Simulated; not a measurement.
# Cs2N2O6, r2SCAN: a self-consistent calculation at fixed positions

Program: an electronic-structure code (development build), plane waves with its own PAW datasets. The cell is a slab in vacuum. It was generated, and needn't be a real material.

## Input

Lengths are in Å, energies in eV and positions fractional. Keys for the starting density, mixing and convergence are left out.

```yaml
crystal:
  lattice:
    - [4.968138, 0.0, 0.0]
    - [0.030107, -5.197171, 0.0]
    - [0.0, 0.0, 13.654437]
  atoms:
    - { symbol: Cs, position: [0.59697, 0.488231, 0.032824] }
    - { symbol: Cs, position: [0.396265, 0.000907, 0.244491] }
    - { symbol: "N", position: [0.999381, 0.008789, 0.032104] }
    - { symbol: "N", position: [0.995447, 0.504595, 0.246164] }
    - { symbol: O, position: [0.869586, 0.009107, 0.114131] }
    - { symbol: O, position: [0.862273, 0.997197, 0.37643] }
    - { symbol: O, position: [0.088906, 0.481881, 0.317861] }
    - { symbol: O, position: [0.106385, 0.490096, 0.173115] }
    - { symbol: O, position: [0.224324, 0.993046, 0.03384] }
    - { symbol: O, position: [0.748488, 0.494127, 0.241607] }
kpoints:
  mp_grid: { grid: [4, 4, 1], shift: [0.5, 0.5, 0.0] }
magnetization:
  spin_polarized: false
scf:
  occupations: { method: fermi_dirac, width: 0.0163 }
  lower_state_search: "off"
hamiltonian:
  pseudopotentials: { kind: paw }
  xc: r2scan
basis:
  ecutwfc: 500
```

## Result

- Free energy: -15539.0702 eV per cell, -1553.9070 eV per atom (its zero depends on the PAW datasets)
- Energy extrapolated to zero smearing: -15539.0468 eV per cell
- Valence electrons: 64
- k-points at the start of the run: 8
- Spin: not polarised

Electrons near each atom are the smooth valence density's integral over a sphere (radii in Å: Cs 1.40, N 1.02, O 0.95). The spheres may overlap, only waves up to 11 Å⁻¹ are summed, and the values aren't ionic charges.

| Atom | Electrons |
|---|---|
| Cs 1 | 6.69 |
| Cs 2 | 6.71 |
| N 3 | 6.45 |
| N 4 | 8.06 |
| O 5 | 5.90 |
| O 6 | 5.19 |
| O 7 | 6.40 |
| O 8 | 6.31 |
| O 9 | 6.28 |
| O 10 | 6.08 |

Long-wave Fourier components of the smooth valence density, as its integral over the cell times exp(-iG·r), in electrons:

| h k l | d, Å | Re | Im |
|---|---|---|---|
| 0 0 1 | 13.654 | 19.8 | -41.9 |
| 0 0 2 | 6.827 | -7.36 | -8.61 |
| 0 1 0 | 5.197 | 0.31 | -1.74 |
| 1 0 0 | 4.968 | 15.5 | 2.07 |
| 0 1 1 | 4.857 | 2.41 | 4.63 |
| 0 1 -1 | 4.857 | 4.78 | -5.87 |
| 1 0 1 | 4.669 | 2.27 | -14.2 |
| 1 0 -1 | 4.669 | -1.01 | 9.87 |
| 0 0 3 | 4.551 | 10.6 | -0.26 |
| 0 1 2 | 4.135 | 14.4 | -0.50 |
| 0 1 -2 | 4.135 | 15.1 | 1.11 |
| 1 0 2 | 4.017 | -5.01 | -0.46 |
| 1 0 -2 | 4.017 | -2.23 | 0.14 |
| 1 1 0 | 3.602 | -0.07 | -2.33 |

This state isn't known to be the ground state.
